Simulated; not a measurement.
# Be20Au4, a composed functional: a self-consistent calculation at fixed positions

Program: an electronic-structure code (development build), plane waves with its own PAW datasets. The cell is strained, with displaced atoms. It was generated, and needn't be a real material.

## Input

Lengths are in Å, energies in eV and positions fractional. Keys for the starting density, mixing and convergence are left out.

```yaml
crystal:
  lattice:
    - [-2.921859, -0.046885, 3.060056]
    - [2.987679, -5.930649, 3.219646]
    - [3.135295, 5.984495, 3.179722]
  atoms:
    - { symbol: Be, position: [0.993006, 0.301964, 0.953452] }
    - { symbol: Be, position: [0.004444, 0.810842, 0.417277] }
    - { symbol: Be, position: [0.484118, 0.276809, 0.438776] }
    - { symbol: Be, position: [0.467338, 0.789754, 0.925755] }
    - { symbol: Be, position: [0.293766, 0.318582, 0.1802] }
    - { symbol: Be, position: [0.255224, 0.802381, 0.679385] }
    - { symbol: Be, position: [0.76055, 0.324588, 0.687843] }
    - { symbol: Be, position: [0.792974, 0.775413, 0.1843] }
    - { symbol: Be, position: [0.247479, 0.305556, 0.702477] }
    - { symbol: Be, position: [0.241815, 0.818011, 0.179546] }
    - { symbol: Be, position: [0.769785, 0.30408, 0.17468] }
    - { symbol: Be, position: [0.785273, 0.801916, 0.689228] }
    - { symbol: Be, position: [0.009705, 0.041039, 0.689642] }
    - { symbol: Be, position: [0.000981, 0.575603, 0.187305] }
    - { symbol: Be, position: [0.527756, 0.053309, 0.204815] }
    - { symbol: Be, position: [0.497655, 0.568758, 0.708695] }
    - { symbol: Au, position: [0.03377, 0.009449, 0.002665] }
    - { symbol: Au, position: [0.020129, 0.504432, 0.501457] }
    - { symbol: Au, position: [0.520936, 0.983163, 0.48711] }
    - { symbol: Au, position: [0.525665, 0.482442, 0.992256] }
    - { symbol: Be, position: [0.994568, 0.145162, 0.378227] }
    - { symbol: Be, position: [0.998983, 0.616974, 0.874916] }
    - { symbol: Be, position: [0.51283, 0.138409, 0.882375] }
    - { symbol: Be, position: [0.510237, 0.620411, 0.336039] }
kpoints:
  mp_grid: { grid: [4, 3, 3], shift: [0.0, 0.5, 0.5] }
magnetization:
  spin_polarized: false
scf:
  occupations: { method: cold, width: 0.0293 }
  lower_state_search: "off"
hamiltonian:
  pseudopotentials: { kind: paw }
  xc: { exchange: { pbe: 0.24, rpw86: 0.76 }, correlation: pbe }
basis:
  ecutwfc: 420
```

## Result

- Free energy: -54722.0688 eV per cell, -2280.0862 eV per atom (its zero depends on the PAW datasets)
- Energy extrapolated to zero smearing: -54722.0687 eV per cell
- Valence electrons: 116
- k-points at the start of the run: 19
- Spin: not polarised

Electrons near each atom are the smooth valence density's integral over a sphere (radii in Å: Be 1.31, Au 1.40). The spheres may overlap, only waves up to 11 Å⁻¹ are summed, and the values aren't ionic charges.

| Atom | Electrons |
|---|---|
| Be 1 | 2.70 |
| Be 2 | 2.60 |
| Be 3 | 2.45 |
| Be 4 | 2.47 |
| Be 5 | 2.52 |
| Be 6 | 2.56 |
| Be 7 | 2.46 |
| Be 8 | 2.74 |
| Be 9 | 2.40 |
| Be 10 | 2.61 |
| Be 11 | 2.61 |
| Be 12 | 2.45 |
| Be 13 | 2.41 |
| Be 14 | 2.70 |
| Be 15 | 2.43 |
| Be 16 | 2.53 |
| Au 17 | 18.18 |
| Au 18 | 18.09 |
| Au 19 | 18.17 |
| Au 20 | 18.30 |
| Be 21 | 1.94 |
| Be 22 | 1.99 |
| Be 23 | 1.98 |
| Be 24 | 1.99 |

Long-wave Fourier components of the smooth valence density, as its integral over the cell times exp(-iG·r), in electrons:

| h k l | d, Å | Re | Im |
|---|---|---|---|
| 0 0 1 | 7.148 | 0.90 | -1.02 |
| 0 1 0 | 7.058 | -0.50 | -0.31 |
| 0 1 -1 | 5.956 | -0.94 | -2.24 |
| 0 1 1 | 4.424 | -0.34 | -6.82 |
| 1 0 0 | 4.226 | 0.52 | -0.71 |
| 1 1 0 | 3.708 | 0.00 | -1.47 |
| 1 0 1 | 3.675 | 0.12 | -0.43 |
| 0 1 -2 | 3.641 | 0.25 | -2.47 |
| 0 2 -1 | 3.605 | 0.08 | -0.69 |
| 1 0 -1 | 3.602 | -0.57 | -0.99 |
| 0 0 2 | 3.574 | 47.1 | 1.03 |
| 1 -1 0 | 3.549 | -0.34 | -2.02 |
| 0 2 0 | 3.529 | 45.9 | 4.23 |
| 1 1 -1 | 3.484 | 47.3 | -9.95 |

This state isn't known to be the ground state.
